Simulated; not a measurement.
# AgF3Cs, RPBE with spin-orbit coupling: a self-consistent calculation at fixed positions

Program: an electronic-structure code (development build), plane waves with its own PAW datasets. The cell is a known structure type with other elements put in, then strained and with its atoms displaced. It was generated, and needn't be a real material.

## Input

Lengths are in Å, energies in eV and positions fractional. Keys for the starting density, mixing and convergence are left out.

```yaml
crystal:
  lattice:
    - [4.636934, 0.038666, 0.003747]
    - [0.038666, 4.615821, 0.000137]
    - [0.003747, 0.000137, 4.610664]
  atoms:
    - { symbol: Ag, position: [0.030007, 0.962732, 0.976301] }
    - { symbol: F, position: [0.474531, 0.978271, 0.963902] }
    - { symbol: F, position: [0.009049, 0.526161, 0.970619] }
    - { symbol: F, position: [0.933901, 0.974895, 0.482907] }
    - { symbol: Cs, position: [0.498394, 0.567487, 0.422962] }
kpoints:
  mp_grid: { grid: [4, 4, 4], shift: [0.5, 0.5, 0.5] }
magnetization:
  noncollinear: true
  spin_orbit: true
scf:
  occupations: { method: fermi_dirac }
hamiltonian:
  pseudopotentials: { kind: paw_fr }
  xc: rpbe
basis:
  ecutwfc: 420
```

## Result

- Free energy: -15717.1662 eV per cell, -3143.4332 eV per atom (its zero depends on the PAW datasets)
- Energy extrapolated to zero smearing: -15717.1327 eV per cell
- Valence electrons: 49
- k-points at the start of the run: 32
- Spin: spinor wavefunctions, with every site's spin moment under 0.01 μB

Electrons near each atom are the smooth valence density's integral over a sphere (radii in Å: Ag 1.40, F 0.96, Cs 1.40). The spheres may overlap, only waves up to 11 Å⁻¹ are summed, and the values aren't ionic charges.

| Atom | Electrons |
|---|---|
| Ag 1 | 17.89 |
| F 2 | 6.66 |
| F 3 | 6.66 |
| F 4 | 6.64 |
| Cs 5 | 6.73 |

Long-wave Fourier components of the smooth valence density, as its integral over the cell times exp(-iG·r), in electrons:

| h k l | d, Å | Re | Im |
|---|---|---|---|
| 1 0 0 | 4.636 | 15.8 | -1.76 |
| 0 1 0 | 4.615 | 16.5 | 8.78 |
| 0 0 1 | 4.611 | 16.7 | 1.70 |
| 1 1 0 | 3.299 | 10.3 | 1.89 |
| 1 0 1 | 3.272 | 11.7 | -3.18 |
| 1 0 -1 | 3.267 | 9.99 | -8.73 |
| 0 1 1 | 3.262 | 9.88 | 5.58 |
| 0 1 -1 | 3.262 | 9.93 | -0.49 |
| 1 -1 0 | 3.244 | 9.33 | -3.24 |
| 1 1 1 | 2.684 | -4.59 | -3.58 |
| 1 1 -1 | 2.681 | -4.45 | -0.02 |
| 1 -1 1 | 2.655 | -4.98 | -9.45 |
| 1 -1 -1 | 2.652 | -7.77 | -5.41 |
| 2 0 0 | 2.318 | 22.8 | 0.63 |

This state isn't known to be the ground state.
